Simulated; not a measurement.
# Mg2SrN2C, r2SCAN: a self-consistent calculation at fixed positions

Program: an electronic-structure code (development build), plane waves with its own PAW datasets. The cell is a stack of two films. It was generated, and needn't be a real material.

## Input

Lengths are in Å, energies in eV and positions fractional. Keys for the starting density, mixing and convergence are left out.

```yaml
crystal:
  lattice:
    - [3.72727, 0.010835, -0.004391]
    - [-0.855548, -5.921884, 0.024337]
    - [-0.007739, -0.025867, 6.564247]
  atoms:
    - { symbol: Mg, position: [0.968915, 0.974244, 0.219733] }
    - { symbol: Mg, position: [0.228302, 0.524878, 0.153723] }
    - { symbol: Sr, position: [0.668515, 0.334099, 0.666774] }
    - { symbol: "N", position: [0.153195, 0.038764, 0.573096] }
    - { symbol: "N", position: [0.161136, 0.629481, 0.74832] }
    - { symbol: C, position: [0.14484, 0.847966, 0.661906] }
kpoints:
  mp_grid: { grid: [5, 3, 3], shift: [0.5, 0.0, 0.0] }
magnetization:
  spin_polarized: false
scf:
  occupations: { method: fermi_dirac }
  lower_state_search: "off"
hamiltonian:
  pseudopotentials: { kind: paw }
  xc: r2scan
basis:
  ecutwfc: 500
```

## Result

- Free energy: -8429.6711 eV per cell, -1404.9452 eV per atom (its zero depends on the PAW datasets)
- Energy extrapolated to zero smearing: -8429.6512 eV per cell
- Valence electrons: 44
- k-points at the start of the run: 23
- Spin: not polarised

Electrons near each atom are the smooth valence density's integral over a sphere (radii in Å: Mg 1.40, Sr 1.40, N 1.02, C 1.06). The spheres may overlap, only waves up to 11 Å⁻¹ are summed, and the values aren't ionic charges.

| Atom | Electrons |
|---|---|
| Mg 1 | 8.70 |
| Mg 2 | 8.70 |
| Sr 3 | 8.03 |
| N 4 | 5.22 |
| N 5 | 4.93 |
| C 6 | 4.48 |

Long-wave Fourier components of the smooth valence density, as its integral over the cell times exp(-iG·r), in electrons:

| h k l | d, Å | Re | Im |
|---|---|---|---|
| 0 0 1 | 6.564 | -3.20 | 0.35 |
| 0 1 0 | 5.919 | -0.72 | 1.16 |
| 0 1 1 | 4.413 | -3.41 | -0.39 |
| 0 1 -1 | 4.379 | -8.42 | 7.19 |
| 1 0 0 | 3.687 | 11.7 | -9.76 |
| 1 -1 0 | 3.357 | 1.02 | -1.24 |
| 0 0 2 | 3.282 | -14.6 | -19.3 |
| 1 0 -1 | 3.216 | 2.92 | 3.58 |
| 1 0 1 | 3.213 | -1.85 | -8.17 |
| 1 -1 -1 | 2.996 | -11.8 | 18.9 |
| 1 -1 1 | 2.982 | 10.5 | -1.04 |
| 0 2 0 | 2.960 | 13.0 | 0.83 |
| 1 1 0 | 2.943 | 15.2 | 9.40 |
| 0 1 2 | 2.880 | -0.10 | -0.99 |

This state isn't known to be the ground state.
